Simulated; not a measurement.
# Ti4Ge4Tb4, PBE +U: a self-consistent calculation at fixed positions

Program: an electronic-structure code (development build), plane waves with its own PAW datasets. The cell matches entry 1526897 of the Crystallography Open Database, at 1.000 times its volume per atom.

## Input

Lengths are in Å, energies in eV and positions fractional. Keys for the starting density, mixing and convergence are left out.

```yaml
crystal:
  lattice:
    - [4.03894311, 4.03894311, 0.0]
    - [4.03894311, -4.03894311, 0.0]
    - [0.0, 0.0, 7.63489246]
  atoms:
    - { symbol: Ti, position: [0.0, 0.75, 0.0] }
    - { symbol: Ti, position: [0.5, 0.25, 0.0] }
    - { symbol: Ti, position: [0.0, 0.25, 0.0] }
    - { symbol: Ti, position: [0.5, 0.75, 0.0] }
    - { symbol: Ge, position: [0.25, 0.0, 0.247] }
    - { symbol: Ge, position: [0.75, 0.5, 0.247] }
    - { symbol: Ge, position: [0.25, 0.5, 0.753] }
    - { symbol: Ge, position: [0.75, 0.0, 0.753] }
    - { symbol: Tb, position: [0.25, 0.0, 0.656] }
    - { symbol: Tb, position: [0.75, 0.5, 0.656] }
    - { symbol: Tb, position: [0.25, 0.5, 0.344] }
    - { symbol: Tb, position: [0.75, 0.0, 0.344] }
kpoints:
  mp_grid: { grid: [3, 3, 3], shift: [0.5, 0.5, 0.5] }
magnetization:
  spin_polarized: true
scf:
  occupations: { method: fermi_dirac }
hamiltonian:
  pseudopotentials: { kind: paw }
  xc: pbe
  hubbard:
    projectors: all-electron-ortho-atomic
    sites: [{ species: Ti, l: d, u_eff: 2.48 }]
basis:
  ecutwfc: 420
```

## Result

- Free energy: -66952.3907 eV per cell, -5579.3659 eV per atom (its zero depends on the PAW datasets)
- Energy extrapolated to zero smearing: -66951.9307 eV per cell
- Valence electrons: 180
- k-points at the start of the run: 6
- Spin: collinear
- Total spin moment of the cell: about 31.0 μB

Electrons near each atom are the smooth valence density's integral over a sphere (radii in Å: Ti 1.40, Ge 1.40, Tb 1.40). The spheres may overlap, only waves up to 11 Å⁻¹ are summed, and the values aren't ionic charges. The spin moments are the program's own, from other spheres that don't overlap.

| Atom | Electrons | Spin moment, μB |
|---|---|---|
| Ti 1 | 10.89 | 1.09 |
| Ti 2 | 10.89 | 1.09 |
| Ti 3 | 10.89 | 1.09 |
| Ti 4 | 10.89 | 1.09 |
| Ge 5 | 13.16 | -0.07 |
| Ge 6 | 13.16 | -0.07 |
| Ge 7 | 13.16 | -0.07 |
| Ge 8 | 13.16 | -0.07 |
| Tb 9 | 16.78 | 6.03 |
| Tb 10 | 16.78 | 6.03 |
| Tb 11 | 16.78 | 6.03 |
| Tb 12 | 16.78 | 6.03 |

Long-wave Fourier components of the smooth valence density, as its integral over the cell times exp(-iG·r), in electrons:

| h k l | d, Å | Re | Im |
|---|---|---|---|
| 0 0 1 | 7.635 | 6.35 | 0.00 |
| 0 0 2 | 3.817 | -30.4 | 0.00 |
| 1 1 1 | 3.570 | 0.60 | 0.00 |
| 1 1 -1 | 3.570 | -0.60 | 0.00 |
| 1 -1 1 | 3.570 | 0.60 | 0.00 |
| 1 -1 -1 | 3.570 | -0.60 | 0.00 |
| 0 2 0 | 2.856 | 54.2 | 0.00 |
| 2 0 0 | 2.856 | -54.2 | 0.00 |
| 1 1 2 | 2.774 | -41.2 | 0.00 |
| 1 1 -2 | 2.774 | 41.2 | 0.00 |
| 1 -1 2 | 2.774 | -41.2 | 0.00 |
| 1 -1 -2 | 2.774 | 41.2 | 0.00 |
| 0 2 1 | 2.675 | -48.9 | 0.00 |
| 0 2 -1 | 2.675 | -48.9 | 0.00 |

A later search on this cell and these settings reached a lower state, so the state above isn't the ground state. An open f shell has many self-consistent states, and a run often ends in a higher one.
